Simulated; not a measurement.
# O6Li7B, r2SCAN: a self-consistent calculation at fixed positions

Program: an electronic-structure code (development build), plane waves with its own PAW datasets. The cell is a known structure type with other elements put in, at an estimated volume. It was generated, and needn't be a real material.

## Input

Lengths are in Å, energies in eV and positions fractional. Keys for the starting density, mixing and convergence are left out.

```yaml
crystal:
  lattice:
    - [5.079933, 0.0, 0.0]
    - [-2.539966, 4.399355, 0.0]
    - [0.0, -2.9329, 4.736121]
  atoms:
    - { symbol: O, position: [0.402, 0.194, 0.246] }
    - { symbol: O, position: [0.052, 0.454, 0.246] }
    - { symbol: O, position: [0.792, 0.844, 0.246] }
    - { symbol: Li, position: [0.44, 0.58, 0.33] }
    - { symbol: Li, position: [0.75, 0.19, 0.33] }
    - { symbol: Li, position: [0.14, 0.89, 0.33] }
    - { symbol: O, position: [0.888, 0.516, 0.754] }
    - { symbol: O, position: [0.238, 0.126, 0.754] }
    - { symbol: O, position: [0.628, 0.866, 0.754] }
    - { symbol: Li, position: [0.53, 0.45, 0.67] }
    - { symbol: Li, position: [0.22, 0.75, 0.67] }
    - { symbol: Li, position: [0.92, 0.14, 0.67] }
    - { symbol: Li, position: [0.67, 0.34, 0.01] }
    - { symbol: B, position: [0.0, 0.0, 0.0] }
kpoints:
  mp_grid: { grid: [4, 5, 4], shift: [0.5, 0.5, 0.5] }
magnetization:
  spin_polarized: false
scf:
  occupations: { method: fermi_dirac }
  lower_state_search: "off"
hamiltonian:
  pseudopotentials: { kind: paw }
  xc: r2scan
basis:
  ecutwfc: 500
```

## Result

- Free energy: -5007.2787 eV per cell, -357.6628 eV per atom (its zero depends on the PAW datasets)
- Energy extrapolated to zero smearing: -5007.1083 eV per cell
- Valence electrons: 60
- k-points at the start of the run: 40
- Spin: not polarised

Electrons near each atom are the smooth valence density's integral over a sphere (radii in Å: O 0.95, Li 1.40, B 1.15). The spheres may overlap, only waves up to 11 Å⁻¹ are summed, and the values aren't ionic charges.

| Atom | Electrons |
|---|---|
| O 1 | 5.69 |
| O 2 | 5.69 |
| O 3 | 5.69 |
| Li 4 | 5.23 |
| Li 5 | 5.23 |
| Li 6 | 5.23 |
| O 7 | 5.68 |
| O 8 | 5.68 |
| O 9 | 5.68 |
| Li 10 | 5.23 |
| Li 11 | 5.23 |
| Li 12 | 5.23 |
| Li 13 | 3.91 |
| B 14 | 2.32 |

Long-wave Fourier components of the smooth valence density, as its integral over the cell times exp(-iG·r), in electrons:

| h k l | d, Å | Re | Im |
|---|---|---|---|
| 0 0 1 | 4.736 | -1.70 | -0.16 |
| 0 1 -1 | 4.202 | 2.97 | -3.26 |
| 1 0 0 | 4.202 | 2.97 | 3.26 |
| 1 -1 0 | 4.202 | 2.97 | -3.26 |
| 0 1 0 | 3.740 | 1.78 | -2.84 |
| 1 0 -1 | 3.740 | 1.78 | 2.84 |
| 1 -1 1 | 3.740 | 1.78 | -2.84 |
| 1 -1 -1 | 2.764 | -0.74 | -1.56 |
| 0 1 -2 | 2.764 | -0.74 | -1.56 |
| 1 0 1 | 2.764 | -0.74 | 1.56 |
| 1 1 -1 | 2.540 | -14.0 | -0.01 |
| 1 -2 1 | 2.540 | -14.0 | -0.01 |
| 2 -1 0 | 2.540 | -14.0 | 0.01 |
| 0 1 1 | 2.387 | -1.93 | -0.66 |

This state isn't known to be the ground state.
